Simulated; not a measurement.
# Ba2Mo2O8, PBE: a self-consistent calculation at fixed positions

Program: an electronic-structure code (development build), plane waves with its own PAW datasets. The cell matches entry 2300459 of the Crystallography Open Database, at 1.026 times its volume per atom.

## Input

Lengths are in Å, energies in eV and positions fractional. Keys for the starting density, mixing and convergence are left out.

```yaml
crystal:
  lattice:
    - [0.0, 5.633273, 0.0]
    - [5.633273, 0.0, 0.0]
    - [2.816637, 2.816637, -6.470263]
  atoms:
    - { symbol: Ba, position: [0.875, 0.625, 0.75] }
    - { symbol: Ba, position: [0.125, 0.375, 0.25] }
    - { symbol: Mo, position: [0.375, 0.125, 0.75] }
    - { symbol: Mo, position: [0.625, 0.875, 0.25] }
    - { symbol: O, position: [0.18532, 0.27827, 0.90008] }
    - { symbol: O, position: [0.77827, 0.9146, 0.40008] }
    - { symbol: O, position: [0.4146, 0.82165, 0.90008] }
    - { symbol: O, position: [0.32165, 0.68532, 0.40008] }
    - { symbol: O, position: [0.81468, 0.72173, 0.09992] }
    - { symbol: O, position: [0.22173, 0.0854, 0.59992] }
    - { symbol: O, position: [0.5854, 0.17835, 0.09992] }
    - { symbol: O, position: [0.67835, 0.31468, 0.59992] }
kpoints:
  mp_grid: { grid: [4, 4, 3], shift: [0.0, 0.0, 0.5] }
magnetization:
  spin_polarized: false
scf:
  occupations: { method: fermi_dirac }
  lower_state_search: "off"
hamiltonian:
  pseudopotentials: { kind: paw }
  xc: pbe
basis:
  ecutwfc: 420
```

## Result

- Free energy: -26361.4405 eV per cell, -2196.7867 eV per atom (its zero depends on the PAW datasets)
- Energy extrapolated to zero smearing: -26361.4405 eV per cell
- Valence electrons: 96
- k-points at the start of the run: 26
- Spin: not polarised

Electrons near each atom are the smooth valence density's integral over a sphere (radii in Å: Ba 1.40, Mo 1.40, O 0.95). The spheres may overlap, only waves up to 11 Å⁻¹ are summed, and the values aren't ionic charges.

| Atom | Electrons |
|---|---|
| Ba 1 | 7.33 |
| Ba 2 | 7.33 |
| Mo 3 | 14.85 |
| Mo 4 | 14.85 |
| O 5 | 5.78 |
| O 6 | 5.78 |
| O 7 | 5.78 |
| O 8 | 5.78 |
| O 9 | 5.78 |
| O 10 | 5.78 |
| O 11 | 5.78 |
| O 12 | 5.78 |

Long-wave Fourier components of the smooth valence density, as its integral over the cell times exp(-iG·r), in electrons:

| h k l | d, Å | Re | Im |
|---|---|---|---|
| 0 1 0 | 5.165 | 14.1 | 0.00 |
| 0 1 1 | 5.165 | 14.1 | 0.00 |
| 1 0 0 | 5.165 | -14.1 | 0.00 |
| 1 0 1 | 5.165 | 14.1 | 0.00 |
| 0 1 -1 | 3.425 | -16.2 | 0.00 |
| 0 1 2 | 3.425 | -16.2 | 0.00 |
| 1 0 2 | 3.425 | 16.2 | 0.00 |
| 1 0 -1 | 3.425 | -16.2 | 0.00 |
| 1 1 0 | 3.392 | -27.5 | 0.00 |
| 1 1 2 | 3.392 | 27.5 | 0.00 |
| 1 -1 1 | 3.392 | 27.5 | 0.00 |
| 1 -1 -1 | 3.392 | -27.5 | 0.00 |
| 0 0 2 | 3.235 | -12.3 | 0.00 |
| 0 2 1 | 2.817 | 5.85 | 0.00 |

This state isn't known to be the ground state.
